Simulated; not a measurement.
# HSiGaCa, a composed functional: a self-consistent calculation at fixed positions

Program: an electronic-structure code (development build), plane waves with its own PAW datasets. The cell matches entry 4124017 of the Crystallography Open Database, at 0.999 times its volume per atom.

## Input

Lengths are in Å, energies in eV and positions fractional. Keys for the starting density, mixing and convergence are left out.

```yaml
crystal:
  lattice:
    - [4.089923, 0.0, 0.0]
    - [-2.044962, 3.541981, 0.0]
    - [0.0, 0.0, 4.76143]
  atoms:
    - { symbol: H, position: [0.6667, 0.3333, 0.925] }
    - { symbol: Si, position: [0.3333, 0.6667, 0.4337] }
    - { symbol: Ga, position: [0.6667, 0.3333, 0.5568] }
    - { symbol: Ca, position: [0.0, 0.0, 0.0] }
kpoints:
  mp_grid: { grid: [5, 5, 4], shift: [0.0, 0.0, 0.5] }
magnetization:
  spin_polarized: false
scf:
  occupations: { method: gaussian, width: 0.169 }
  lower_state_search: "off"
hamiltonian:
  pseudopotentials: { kind: paw }
  xc:
    exchange: { pbe: { weight: 1.0, kappa: 0.799, mu: 0.1342 } }
    correlation: { pbe: { weight: 1.0, beta: 0.0447 } }
basis:
  ecutwfc: 420
```

## Result

- Free energy: -6186.8727 eV per cell, -1546.7182 eV per atom (its zero depends on the PAW datasets)
- Energy extrapolated to zero smearing: -6186.8725 eV per cell
- Valence electrons: 28
- k-points at the start of the run: 30
- Spin: not polarised

Electrons near each atom are the smooth valence density's integral over a sphere (radii in Å: H 0.66, Si 1.40, Ga 1.40, Ca 1.40). The spheres may overlap, only waves up to 11 Å⁻¹ are summed, and the values aren't ionic charges.

| Atom | Electrons |
|---|---|
| H 1 | 0.66 |
| Si 2 | 3.37 |
| Ga 3 | 12.29 |
| Ca 4 | 8.44 |

Long-wave Fourier components of the smooth valence density, as its integral over the cell times exp(-iG·r), in electrons:

| h k l | d, Å | Re | Im |
|---|---|---|---|
| 0 0 1 | 4.761 | -4.25 | 3.22 |
| 0 1 0 | 3.542 | 0.14 | -7.77 |
| 1 0 0 | 3.542 | 0.14 | 7.77 |
| 1 -1 0 | 3.542 | 0.13 | -7.77 |
| 0 1 1 | 2.842 | 12.8 | 4.43 |
| 0 1 -1 | 2.842 | 6.29 | 7.41 |
| 1 0 1 | 2.842 | 6.29 | -7.41 |
| 1 0 -1 | 2.842 | 12.8 | -4.43 |
| 1 -1 1 | 2.842 | 12.8 | 4.42 |
| 1 -1 -1 | 2.842 | 6.30 | 7.41 |
| 0 0 2 | 2.381 | 11.1 | -4.45 |
| 1 1 0 | 2.045 | 11.2 | 0.00 |
| 1 -2 0 | 2.045 | 11.2 | 0.00 |
| 2 -1 0 | 2.045 | 11.2 | 0.00 |

This state isn't known to be the ground state.
